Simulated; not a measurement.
# Bi2Mg2Ba, PBE: a self-consistent calculation at fixed positions

Program: an electronic-structure code (development build), plane waves with its own PAW datasets. The cell matches entry 7221204 of the Crystallography Open Database, at 1.020 times its volume per atom.

## Input

Lengths are in Å, energies in eV and positions fractional. Keys for the starting density, mixing and convergence are left out.

```yaml
crystal:
  lattice:
    - [2.44628, 4.237078, 0.0]
    - [-2.44628, 4.237078, 0.0]
    - [0.0, 0.0, 8.275071]
  atoms:
    - { symbol: Bi, position: [0.3333, 0.3334, 0.2641] }
    - { symbol: Bi, position: [0.6667, 0.6666, 0.7359] }
    - { symbol: Mg, position: [0.3333, 0.3334, 0.6274] }
    - { symbol: Mg, position: [0.6667, 0.6666, 0.3726] }
    - { symbol: Ba, position: [0.0, 0.0, 0.0] }
kpoints:
  mp_grid: { grid: [4, 4, 2], shift: [0.0, 0.0, 0.0] }
magnetization:
  spin_polarized: false
scf:
  occupations: { method: fermi_dirac }
  lower_state_search: "off"
hamiltonian:
  pseudopotentials: { kind: paw }
  xc: pbe
basis:
  ecutwfc: 420
```

## Result

- Free energy: -34593.3393 eV per cell, -6918.6679 eV per atom (its zero depends on the PAW datasets)
- Energy extrapolated to zero smearing: -34593.3358 eV per cell
- Valence electrons: 60
- k-points at the start of the run: 14
- Spin: not polarised

Electrons near each atom are the smooth valence density's integral over a sphere (radii in Å: Bi 1.40, Mg 1.40, Ba 1.40). The spheres may overlap, only waves up to 11 Å⁻¹ are summed, and the values aren't ionic charges.

| Atom | Electrons |
|---|---|
| Bi 1 | 13.02 |
| Bi 2 | 13.02 |
| Mg 3 | 8.82 |
| Mg 4 | 8.82 |
| Ba 5 | 7.35 |

Long-wave Fourier components of the smooth valence density, as its integral over the cell times exp(-iG·r), in electrons:

| h k l | d, Å | Re | Im |
|---|---|---|---|
| 0 0 1 | 8.275 | -7.06 | 0.00 |
| 0 1 0 | 4.237 | -13.3 | 0.00 |
| 1 0 0 | 4.237 | -13.3 | 0.00 |
| 1 1 0 | 4.237 | -13.3 | 0.00 |
| 0 0 2 | 4.138 | -15.9 | 0.00 |
| 0 1 1 | 3.771 | 3.67 | 0.00 |
| 0 1 -1 | 3.771 | 18.5 | 0.00 |
| 1 0 1 | 3.771 | 3.66 | 0.00 |
| 1 0 -1 | 3.771 | 18.5 | 0.00 |
| 1 1 1 | 3.771 | 18.5 | 0.00 |
| 1 1 -1 | 3.771 | 3.66 | 0.00 |
| 0 1 2 | 2.960 | 1.45 | 0.00 |
| 0 1 -2 | 2.960 | 21.0 | 0.00 |
| 1 0 2 | 2.960 | 1.44 | 0.00 |

This state isn't known to be the ground state.
